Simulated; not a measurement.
# Au, a composed functional: a self-consistent calculation at fixed positions

Program: an electronic-structure code (development build), plane waves with its own PAW datasets. The system is an isolated atom, molecule or cluster in a periodic box.

## Input

Lengths are in Å, energies in eV and positions fractional. Keys for the starting density, mixing and convergence are left out.

```yaml
crystal:
  lattice:
    - [8.967796, 0.0, 0.0]
    - [0.0, 9.372264, 0.0]
    - [0.0, 0.0, 9.037711]
  atoms:
    - { symbol: Au, position: [0.218054, 0.707356, 0.714686] }
kpoints:
  mp_grid: { grid: [1, 1, 1], shift: [0.0, 0.0, 0.0] }
magnetization:
  spin_polarized: false
scf:
  occupations: { method: fermi_dirac }
  lower_state_search: "off"
hamiltonian:
  pseudopotentials: { kind: paw }
  xc: { exchange: r2scan, correlation: pbe }
basis:
  ecutwfc: 500
```

## Result

- Free energy: -13157.8527 eV per cell, -13157.8527 eV per atom (its zero depends on the PAW datasets)
- Energy extrapolated to zero smearing: -13157.7833 eV per cell
- Valence electrons: 19
- k-points at the start of the run: 1
- Spin: not polarised

Electrons near each atom are the smooth valence density's integral over a sphere (radii in Å: Au 1.40). The spheres may overlap, only waves up to 11 Å⁻¹ are summed, and the values aren't ionic charges.

| Atom | Electrons |
|---|---|
| Au 1 | 17.60 |

Long-wave Fourier components of the smooth valence density, as its integral over the cell times exp(-iG·r), in electrons:

| h k l | d, Å | Re | Im |
|---|---|---|---|
| 0 1 0 | 9.372 | -4.76 | 17.4 |
| 0 0 1 | 9.038 | -3.94 | 17.5 |
| 1 0 0 | 8.968 | 3.57 | -17.6 |
| 0 1 1 | 6.506 | -15.0 | -8.00 |
| 0 1 -1 | 6.506 | 17.0 | 0.78 |
| 1 1 0 | 6.479 | 15.2 | 7.68 |
| 1 -1 0 | 6.479 | -17.0 | 1.14 |
| 1 0 1 | 6.366 | 15.4 | 6.94 |
| 1 0 -1 | 6.366 | -16.9 | 0.36 |
| 1 1 1 | 5.266 | -10.3 | 12.4 |
| 1 1 -1 | 5.266 | 3.93 | -15.6 |
| 1 -1 1 | 5.266 | 2.48 | -15.9 |
| 1 -1 -1 | 5.266 | 4.59 | 15.4 |
| 0 2 0 | 4.686 | -13.3 | -7.89 |

This state isn't known to be the ground state.
